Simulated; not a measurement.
# SbNi2Zr, a composed functional: a self-consistent calculation at fixed positions

Program: an electronic-structure code (development build), plane waves with its own PAW datasets. The cell is a known structure type with other elements put in, then strained and with its atoms displaced. It was generated, and needn't be a real material.

## Input

Lengths are in Å, energies in eV and positions fractional. Keys for the starting density, mixing and convergence are left out.

```yaml
crystal:
  lattice:
    - [-0.002515, 3.039345, 3.100572]
    - [3.126323, -0.038212, 3.136269]
    - [3.105799, 3.054518, -0.017688]
  atoms:
    - { symbol: Sb, position: [0.528541, 0.514463, 0.437291] }
    - { symbol: Ni, position: [0.25907, 0.271329, 0.219933] }
    - { symbol: Ni, position: [0.73731, 0.737198, 0.778604] }
    - { symbol: Zr, position: [0.957084, 0.991478, 0.036249] }
kpoints:
  mp_grid: { grid: [5, 5, 5], shift: [0.0, 0.0, 0.0] }
magnetization:
  spin_polarized: false
scf:
  occupations: { method: fermi_dirac }
  lower_state_search: "off"
hamiltonian:
  pseudopotentials: { kind: paw }
  xc: { exchange: r2scan, correlation: pbe }
basis:
  ecutwfc: 500
```

## Result

- Free energy: -22383.5731 eV per cell, -5595.8933 eV per atom (its zero depends on the PAW datasets)
- Energy extrapolated to zero smearing: -22383.5441 eV per cell
- Valence electrons: 63
- k-points at the start of the run: 63
- Spin: not polarised

Electrons near each atom are the smooth valence density's integral over a sphere (radii in Å: Sb 1.40, Ni 1.38, Zr 1.40). The spheres may overlap, only waves up to 11 Å⁻¹ are summed, and the values aren't ionic charges.

| Atom | Electrons |
|---|---|
| Sb 1 | 13.42 |
| Ni 2 | 17.97 |
| Ni 3 | 18.01 |
| Zr 4 | 10.28 |

Long-wave Fourier components of the smooth valence density, as the integral over the cell of the density times exp(-iG·r), in electrons:

| h k l | d, Å | Re | Im |
|---|---|---|---|
| 0 1 0 | 3.620 | -6.15 | 1.41 |
| 0 0 1 | 3.588 | 3.04 | -5.52 |
| 1 0 0 | 3.565 | -5.12 | 3.70 |
| 1 1 1 | 3.560 | -3.21 | -0.57 |
| 1 1 0 | 3.127 | -12.8 | -0.01 |
| 0 1 1 | 3.117 | -13.0 | 2.27 |
| 1 0 1 | 3.066 | -12.6 | 1.76 |
| 1 2 1 | 2.214 | 33.0 | -0.09 |
| 0 1 -1 | 2.208 | 31.2 | -2.68 |
| 1 0 -1 | 2.201 | 30.7 | -1.59 |
| 1 -1 0 | 2.194 | 32.7 | 1.08 |
| 1 1 2 | 2.178 | 31.3 | 2.54 |
| 2 1 1 | 2.171 | 32.2 | 0.93 |
| 1 2 0 | 1.895 | 3.12 | 2.71 |

This state isn't known to be the ground state. Spin polarisation was switched off, and a magnetic state may lie much lower.
